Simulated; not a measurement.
# ThGa, r2SCAN: a self-consistent calculation at fixed positions

Program: an electronic-structure code (development build), plane waves with its own PAW datasets. The cell is a known structure type with other elements put in, then strained and with its atoms displaced. It was generated, and needn't be a real material.

## Input

Lengths are in Å, energies in eV and positions fractional. Keys for the starting density, mixing and convergence are left out.

```yaml
crystal:
  lattice:
    - [0.021973, 3.117789, 3.048279]
    - [3.117771, 0.023363, 3.046889]
    - [3.209961, 3.208589, -0.068827]
  atoms:
    - { symbol: Th, position: [0.421517, 0.519574, 0.527217] }
    - { symbol: Ga, position: [0.998033, 0.048939, 0.988523] }
kpoints:
  mp_grid: { grid: [5, 5, 5], shift: [0.5, 0.5, 0.5] }
magnetization:
  spin_polarized: false
scf:
  occupations: { method: fermi_dirac, width: 0.0333 }
  lower_state_search: "off"
hamiltonian:
  pseudopotentials: { kind: paw }
  xc: r2scan
basis:
  ecutwfc: 500
```

## Result

- Free energy: -17035.1083 eV per cell, -8517.5542 eV per atom (its zero depends on the PAW datasets)
- Energy extrapolated to zero smearing: -17035.1021 eV per cell
- Valence electrons: 25
- k-points at the start of the run: 63
- Spin: not polarised

Electrons near each atom are the smooth valence density's integral over a sphere (radii in Å: Th 1.40, Ga 1.40). The spheres may overlap, only waves up to 11 Å⁻¹ are summed, and the values aren't ionic charges.

| Atom | Electrons |
|---|---|
| Th 1 | 8.42 |
| Ga 2 | 12.19 |

Long-wave Fourier components of the smooth valence density, as its integral over the cell times exp(-iG·r), in electrons:

| h k l | d, Å | Re | Im |
|---|---|---|---|
| 0 0 1 | 3.709 | 4.83 | 1.67 |
| 1 1 1 | 3.601 | 4.76 | -3.28 |
| 1 0 0 | 3.570 | 5.54 | -2.32 |
| 0 1 0 | 3.567 | 4.48 | -2.43 |
| 0 1 1 | 3.151 | 13.0 | -3.35 |
| 1 0 1 | 3.149 | 13.2 | 2.04 |
| 1 1 0 | 3.081 | 12.4 | -1.38 |
| 1 1 2 | 2.268 | 9.28 | -1.07 |
| 1 0 -1 | 2.227 | 8.74 | 0.60 |
| 0 1 -1 | 2.226 | 8.58 | -2.67 |
| 1 -1 0 | 2.189 | 8.31 | 3.25 |
| 2 1 1 | 2.180 | 8.36 | -0.54 |
| 1 2 1 | 2.179 | 7.88 | -3.59 |
| 0 1 2 | 1.931 | 5.78 | -0.67 |

This state isn't known to be the ground state.
